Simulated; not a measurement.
# W2Cl6, a composed functional: a self-consistent calculation at fixed positions

Program: an electronic-structure code (development build), plane waves with its own PAW datasets. The cell is a known structure type with other elements put in, at an estimated volume. It was generated, and needn't be a real material. It carries a charge of -2 e.

## Input

Lengths are in Å, energies in eV and positions fractional. Keys for the starting density, mixing and convergence are left out.

```yaml
crystal:
  lattice:
    - [7.162333, 0.0, 0.0]
    - [-3.581166, 6.202764, 0.0]
    - [0.0, 0.0, 4.113003]
  atoms:
    - { symbol: W, position: [0.3333, 0.6667, 0.25] }
    - { symbol: W, position: [0.6666, 0.3333, 0.75] }
    - { symbol: Cl, position: [0.375, 0.292, 0.25] }
    - { symbol: Cl, position: [0.083, 0.375, 0.75] }
    - { symbol: Cl, position: [0.708, 0.083, 0.25] }
    - { symbol: Cl, position: [0.625, 0.708, 0.75] }
    - { symbol: Cl, position: [0.917, 0.625, 0.25] }
    - { symbol: Cl, position: [0.292, 0.917, 0.75] }
kpoints:
  mp_grid: { grid: [3, 3, 5], shift: [0.0, 0.0, 0.0] }
magnetization:
  spin_polarized: false
scf:
  occupations: { method: fermi_dirac }
  lower_state_search: "off"
hamiltonian:
  pseudopotentials: { kind: paw }
  xc: { exchange: { b88: 0.35, slater: 0.65 }, correlation: lda }
total_charge: -2
basis:
  ecutwfc: 420
```

## Result

- Free energy: -26890.6489 eV per cell, -3361.3311 eV per atom (its zero depends on the PAW datasets)
- Energy extrapolated to zero smearing: -26890.3895 eV per cell
- Valence electrons: 72
- k-points at the start of the run: 15
- Spin: not polarised

Electrons near each atom are the smooth valence density's integral over a sphere (radii in Å: W 1.40, Cl 1.28). The spheres may overlap, only waves up to 11 Å⁻¹ are summed, and the values aren't ionic charges.

| Atom | Electrons |
|---|---|
| W 1 | 12.09 |
| W 2 | 12.09 |
| Cl 3 | 6.24 |
| Cl 4 | 6.24 |
| Cl 5 | 6.24 |
| Cl 6 | 6.24 |
| Cl 7 | 6.24 |
| Cl 8 | 6.24 |

Long-wave Fourier components of the smooth valence density, as the integral over the cell of the density times exp(-iG·r), in electrons:

| h k l | d, Å | Re | Im |
|---|---|---|---|
| 0 1 0 | 6.203 | -13.0 | 0.00 |
| 1 0 0 | 6.203 | -13.0 | 0.00 |
| 1 -1 0 | 6.203 | -13.0 | 0.00 |
| 1 1 0 | 3.581 | 6.97 | 0.01 |
| 1 -2 0 | 3.581 | 6.97 | 0.01 |
| 2 -1 0 | 3.581 | 6.97 | 0.01 |
| 0 1 1 | 3.428 | 8.27 | 0.00 |
| 0 1 -1 | 3.428 | -8.27 | 0.00 |
| 1 0 1 | 3.428 | -8.27 | 0.00 |
| 1 0 -1 | 3.428 | 8.27 | 0.00 |
| 1 -1 1 | 3.428 | 8.27 | 0.00 |
| 1 -1 -1 | 3.428 | -8.27 | 0.00 |
| 0 2 0 | 3.101 | -10.2 | 0.00 |
| 2 0 0 | 3.101 | -10.2 | 0.00 |

This state isn't known to be the ground state.
